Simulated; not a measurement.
# Co4Cl2, LDA: a self-consistent calculation at fixed positions

Program: an electronic-structure code (development build), plane waves with its own PAW datasets. The cell is a known structure type with other elements put in, at an estimated volume. It was generated, and needn't be a real material.

## Input

Lengths are in Å, energies in eV and positions fractional. Keys for the starting density, mixing and convergence are left out.

```yaml
crystal:
  lattice:
    - [3.43303524, 0.0, 0.0]
    - [0.0, 5.26942382, 0.0]
    - [0.0, 0.0, 5.17959463]
  atoms:
    - { symbol: Co, position: [0.0, 0.347, 0.258], spin: 3, spin_axis: [-0.13762, 0.55358, 0.82135] }
    - { symbol: Co, position: [0.5, 0.153, 0.758], spin: 3, spin_axis: [-0.67556, 0.62517, -0.39088] }
    - { symbol: Co, position: [0.0, 0.653, 0.742], spin: 3, spin_axis: [-0.51234, -0.29111, 0.80794] }
    - { symbol: Co, position: [0.5, 0.847, 0.242], spin: 3, spin_axis: [-0.115, 0.84407, 0.52375] }
    - { symbol: Cl, position: [0.0, 0.0, 0.0] }
    - { symbol: Cl, position: [0.5, 0.5, 0.5] }
kpoints:
  mp_grid: { grid: [5, 4, 4], shift: [0.5, 0.0, 0.5] }
magnetization:
  noncollinear: true
  spin_orbit: false
scf:
  occupations: { method: fermi_dirac }
hamiltonian:
  pseudopotentials: { kind: paw }
  xc: lda
basis:
  ecutwfc: 420
```

## Result

- Free energy: -22333.5193 eV per cell, -3722.2532 eV per atom (its zero depends on the PAW datasets)
- Energy extrapolated to zero smearing: -22333.3944 eV per cell
- Valence electrons: 82
- k-points at the start of the run: 48
- Spin: spinor wavefunctions
- Total spin moment of the cell: about (-3.2, 3.6, 3.6) μB

Electrons near each atom are the smooth valence density's integral over a sphere (radii in Å: Co 1.39, Cl 1.28). The spheres may overlap, only waves up to 11 Å⁻¹ are summed, and the values aren't ionic charges. The spin moments are the program's own, under a smooth weight round each atom that overlaps its neighbours', so an atom can show some of a neighbour's spin and they needn't add up to the total.

| Atom | Electrons | Spin moment (x, y, z), μB |
|---|---|---|
| Co 1 | 16.54 | -0.78, 0.88, 0.88 |
| Co 2 | 16.54 | -0.78, 0.88, 0.88 |
| Co 3 | 16.54 | -0.78, 0.88, 0.88 |
| Co 4 | 16.54 | -0.78, 0.88, 0.88 |
| Cl 5 | 6.57 | -0.07, 0.08, 0.08 |
| Cl 6 | 6.57 | -0.07, 0.08, 0.08 |

Long-wave Fourier components of the smooth valence density, as its integral over the cell times exp(-iG·r), in electrons:

| h k l | d, Å | Re | Im |
|---|---|---|---|
| 0 1 1 | 3.694 | 10.1 | 0.00 |
| 0 1 -1 | 3.694 | 10.1 | 0.00 |
| 1 1 0 | 2.876 | -21.8 | 0.00 |
| 1 -1 0 | 2.876 | -21.8 | 0.00 |
| 1 0 1 | 2.862 | 3.83 | 0.00 |
| 1 0 -1 | 2.862 | 3.83 | 0.00 |
| 0 2 0 | 2.635 | -10.6 | 0.00 |
| 0 0 2 | 2.590 | -40.7 | 0.00 |
| 1 1 1 | 2.515 | -37.3 | 0.00 |
| 1 1 -1 | 2.515 | 37.3 | 0.00 |
| 1 -1 1 | 2.515 | 37.3 | 0.00 |
| 1 -1 -1 | 2.515 | -37.3 | 0.00 |
| 0 2 1 | 2.348 | 40.8 | 0.00 |
| 0 2 -1 | 2.348 | -40.8 | 0.00 |

This state isn't known to be the ground state.
